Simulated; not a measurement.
# Sc6Ge6Ni4, BLYP: a self-consistent calculation at fixed positions

Program: an electronic-structure code (development build), plane waves with its own PAW datasets. The cell is a known structure type with other elements put in, then strained and with its atoms displaced. It was generated, and needn't be a real material.

## Input

Lengths are in Å, energies in eV and positions fractional. Keys for the starting density, mixing and convergence are left out.

```yaml
crystal:
  lattice:
    - [4.121393, -0.024876, -0.008382]
    - [2.090983, -5.018665, -0.01653]
    - [0.027219, -0.032911, -13.290354]
  atoms:
    - { symbol: Sc, position: [0.111203, 0.706695, 0.739659] }
    - { symbol: Sc, position: [0.896187, 0.26598, 0.253124] }
    - { symbol: Ge, position: [0.854344, 0.290868, 0.769447] }
    - { symbol: Ge, position: [0.109464, 0.648992, 0.249862] }
    - { symbol: Ge, position: [0.122169, 0.807793, 0.947646] }
    - { symbol: Ge, position: [0.934012, 0.245716, 0.452032] }
    - { symbol: Ge, position: [0.821265, 0.25127, 0.048044] }
    - { symbol: Ge, position: [0.077111, 0.788111, 0.532867] }
    - { symbol: Sc, position: [0.384676, 0.159086, 0.895352] }
    - { symbol: Sc, position: [0.634839, 0.875166, 0.390352] }
    - { symbol: Sc, position: [0.541494, 0.88159, 0.112092] }
    - { symbol: Sc, position: [0.46904, 0.178029, 0.625599] }
    - { symbol: Ni, position: [0.779429, 0.54655, 0.881873] }
    - { symbol: Ni, position: [0.317248, 0.459343, 0.386205] }
    - { symbol: Ni, position: [0.288927, 0.415029, 0.097635] }
    - { symbol: Ni, position: [0.663467, 0.615503, 0.603124] }
kpoints:
  mp_grid: { grid: [5, 4, 2], shift: [0.0, 0.5, 0.0] }
magnetization:
  spin_polarized: false
scf:
  occupations: { method: fermi_dirac }
  lower_state_search: "off"
hamiltonian:
  pseudopotentials: { kind: paw }
  xc: blyp
basis:
  ecutwfc: 420
```

## Result

- Free energy: -62082.8538 eV per cell, -3880.1784 eV per atom (its zero depends on the PAW datasets)
- Energy extrapolated to zero smearing: -62082.6964 eV per cell
- Valence electrons: 222
- k-points at the start of the run: 20
- Spin: not polarised

Electrons near each atom are the smooth valence density's integral over a sphere (radii in Å: Sc 1.40, Ge 1.40, Ni 1.38). The spheres may overlap, only waves up to 11 Å⁻¹ are summed, and the values aren't ionic charges.

| Atom | Electrons |
|---|---|
| Sc 1 | 9.59 |
| Sc 2 | 9.69 |
| Ge 3 | 13.63 |
| Ge 4 | 13.49 |
| Ge 5 | 13.14 |
| Ge 6 | 13.18 |
| Ge 7 | 13.39 |
| Ge 8 | 13.29 |
| Sc 9 | 9.71 |
| Sc 10 | 9.65 |
| Sc 11 | 9.54 |
| Sc 12 | 9.52 |
| Ni 13 | 18.14 |
| Ni 14 | 18.01 |
| Ni 15 | 17.99 |
| Ni 16 | 17.69 |

Long-wave Fourier components of the smooth valence density, as its integral over the cell times exp(-iG·r), in electrons:

| h k l | d, Å | Re | Im |
|---|---|---|---|
| 0 0 1 | 13.290 | 1.20 | 0.23 |
| 0 0 2 | 6.645 | 18.4 | 5.96 |
| 0 1 0 | 5.006 | -42.1 | -3.41 |
| 0 1 1 | 4.692 | -7.70 | -9.20 |
| 0 1 -1 | 4.677 | 8.61 | -14.3 |
| 0 0 3 | 4.430 | -2.33 | -3.15 |
| 0 1 2 | 4.008 | 13.2 | -2.37 |
| 0 1 -2 | 3.989 | 7.32 | 6.14 |
| 1 1 0 | 3.827 | 8.62 | 7.09 |
| 1 0 0 | 3.795 | 19.2 | 3.54 |
| 1 1 1 | 3.683 | 24.7 | -1.67 |
| 1 1 -1 | 3.672 | -29.6 | -4.70 |
| 1 0 1 | 3.651 | -22.3 | -1.94 |
| 1 0 -1 | 3.647 | 26.7 | -3.05 |

This state isn't known to be the ground state.
